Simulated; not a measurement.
# I2NC5H3, a composed functional: a self-consistent calculation at fixed positions

Program: an electronic-structure code (development build), plane waves with its own PAW datasets. The cell comes from a database entry, at a slightly scaled volume.

## Input

Lengths are in Å, energies in eV and positions fractional. Keys for the starting density, mixing and convergence are left out.

```yaml
crystal:
  lattice:
    - [-3.400411, 0.0, 3.096549]
    - [3.400411, 0.0, 3.096549]
    - [0.0, 8.501652, 3.096549]
  atoms:
    - { symbol: I, position: [0.02609, 0.02609, 0.65822] }
    - { symbol: I, position: [0.68431, 0.68431, 0.34178] }
    - { symbol: "N", position: [0.7865, 0.7865, 0.0] }
    - { symbol: C, position: [0.7396, 0.7396, 0.8684] }
    - { symbol: C, position: [0.608, 0.608, 0.1316] }
    - { symbol: C, position: [0.5213, 0.5213, 0.858] }
    - { symbol: C, position: [0.3793, 0.3793, 0.142] }
    - { symbol: H, position: [0.493913, 0.493913, 0.747531] }
    - { symbol: H, position: [0.241444, 0.241444, 0.252469] }
    - { symbol: C, position: [0.342, 0.342, 0.0] }
    - { symbol: H, position: [0.169305, 0.169305, 0.0] }
kpoints:
  mp_grid: { grid: [4, 4, 2], shift: [0.5, 0.5, 0.5] }
magnetization:
  spin_polarized: false
scf:
  occupations: { method: fermi_dirac }
  lower_state_search: "off"
hamiltonian:
  pseudopotentials: { kind: paw }
  xc: { exchange: b88, correlation: vwn5 }
basis:
  ecutwfc: 420
```

## Result

- Free energy: -16916.5338 eV per cell, -1537.8667 eV per atom (its zero depends on the PAW datasets)
- Energy extrapolated to zero smearing: -16916.5338 eV per cell
- Valence electrons: 62
- k-points at the start of the run: 10
- Spin: not polarised

Electrons near each atom are the smooth valence density's integral over a sphere (radii in Å: I 1.40, N 1.02, C 1.06, H 0.66). The spheres may overlap, only waves up to 11 Å⁻¹ are summed, and the values aren't ionic charges.

| Atom | Electrons |
|---|---|
| I 1 | 15.19 |
| I 2 | 15.19 |
| N 3 | 5.58 |
| C 4 | 4.72 |
| C 5 | 4.72 |
| C 6 | 4.78 |
| C 7 | 4.78 |
| H 8 | 0.91 |
| H 9 | 0.91 |
| C 10 | 4.76 |
| H 11 | 0.91 |

Long-wave Fourier components of the smooth valence density, as its integral over the cell times exp(-iG·r), in electrons:

| h k l | d, Å | Re | Im |
|---|---|---|---|
| 0 0 1 | 8.502 | 1.89 | 0.00 |
| 0 1 0 | 4.421 | -1.27 | 12.9 |
| 0 1 1 | 4.421 | -1.27 | 12.9 |
| 1 0 0 | 4.421 | -1.27 | 12.9 |
| 1 0 1 | 4.421 | -1.27 | 12.9 |
| 0 0 2 | 4.251 | -5.84 | 0.00 |
| 0 1 2 | 3.562 | -15.7 | -15.6 |
| 0 1 -1 | 3.562 | -15.7 | -15.6 |
| 1 0 2 | 3.562 | -15.7 | -15.6 |
| 1 0 -1 | 3.562 | -15.7 | -15.6 |
| 1 -1 0 | 3.400 | 40.9 | 0.00 |
| 1 -1 1 | 3.157 | 1.58 | 0.00 |
| 1 -1 -1 | 3.157 | 1.58 | 0.00 |
| 1 1 1 | 3.096 | -8.30 | 23.7 |

This state isn't known to be the ground state.
